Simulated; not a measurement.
# Ge2PrRh2YbB6, PBE: a self-consistent calculation at fixed positions

Program: an electronic-structure code (development build), plane waves with its own PAW datasets. The cell is a stack of two films. It was generated, and needn't be a real material.

## Input

Lengths are in Å, energies in eV and positions fractional. Keys for the starting density, mixing and convergence are left out.

```yaml
crystal:
  lattice:
    - [4.041997, 0.176725, -0.025728]
    - [-0.176725, -4.11337, 0.158801]
    - [-0.06373, -0.393367, 10.313568]
  atoms:
    - { symbol: Ge, position: [0.96275, 0.083883, 0.444518] }
    - { symbol: Ge, position: [0.004638, 0.123054, 0.182375] }
    - { symbol: Pr, position: [0.482474, 0.637943, 0.320007] }
    - { symbol: Rh, position: [0.504103, 0.121342, 0.057108] }
    - { symbol: Rh, position: [0.013741, 0.649632, 0.074731] }
    - { symbol: Yb, position: [0.902098, 0.343354, 0.799636] }
    - { symbol: B, position: [0.385969, 0.496701, 0.59321] }
    - { symbol: B, position: [0.086156, 0.854067, 0.58291] }
    - { symbol: B, position: [0.41511, 0.122711, 0.599587] }
    - { symbol: B, position: [0.655598, 0.764664, 0.575934] }
    - { symbol: B, position: [0.336503, 0.807007, 0.89072] }
    - { symbol: B, position: [0.402301, 0.811001, 0.73708] }
kpoints:
  mp_grid: { grid: [5, 5, 2], shift: [0.5, 0.5, 0.0] }
magnetization:
  spin_polarized: false
scf:
  occupations: { method: fermi_dirac }
  lower_state_search: "off"
hamiltonian:
  pseudopotentials: { kind: paw }
  xc: pbe
basis:
  ecutwfc: 420
```

## Result

- Free energy: -43058.9193 eV per cell, -3588.2433 eV per atom (its zero depends on the PAW datasets)
- Energy extrapolated to zero smearing: -43058.6227 eV per cell
- Valence electrons: 117
- k-points at the start of the run: 26
- Spin: not polarised

Electrons near each atom are the smooth valence density's integral over a sphere (radii in Å: Ge 1.40, Pr 1.40, Rh 1.40, Yb 1.40, B 1.15). The spheres may overlap, only waves up to 11 Å⁻¹ are summed, and the values aren't ionic charges.

| Atom | Electrons |
|---|---|
| Ge 1 | 13.52 |
| Ge 2 | 13.57 |
| Pr 3 | 10.47 |
| Rh 4 | 16.32 |
| Rh 5 | 16.38 |
| Yb 6 | 21.94 |
| B 7 | 3.56 |
| B 8 | 3.54 |
| B 9 | 3.43 |
| B 10 | 3.48 |
| B 11 | 2.77 |
| B 12 | 3.09 |

Long-wave Fourier components of the smooth valence density, as its integral over the cell times exp(-iG·r), in electrons:

| h k l | d, Å | Re | Im |
|---|---|---|---|
| 0 0 1 | 10.290 | 17.1 | -8.38 |
| 0 0 2 | 5.145 | 0.31 | -9.53 |
| 0 1 0 | 4.093 | 5.89 | -15.8 |
| 1 0 0 | 4.031 | 24.4 | 7.04 |
| 0 1 1 | 3.906 | 4.11 | -19.1 |
| 1 0 -1 | 3.763 | 10.6 | -2.10 |
| 1 0 1 | 3.743 | -4.53 | 3.21 |
| 0 1 -1 | 3.708 | -13.8 | 9.28 |
| 0 0 3 | 3.430 | -15.3 | -30.4 |
| 0 1 2 | 3.329 | 19.5 | 0.27 |
| 1 0 -2 | 3.185 | -0.32 | -7.54 |
| 1 0 2 | 3.161 | -15.8 | -3.53 |
| 0 1 -2 | 3.091 | 8.72 | 17.0 |
| 1 -1 0 | 3.004 | -13.5 | 8.51 |

This state isn't known to be the ground state.
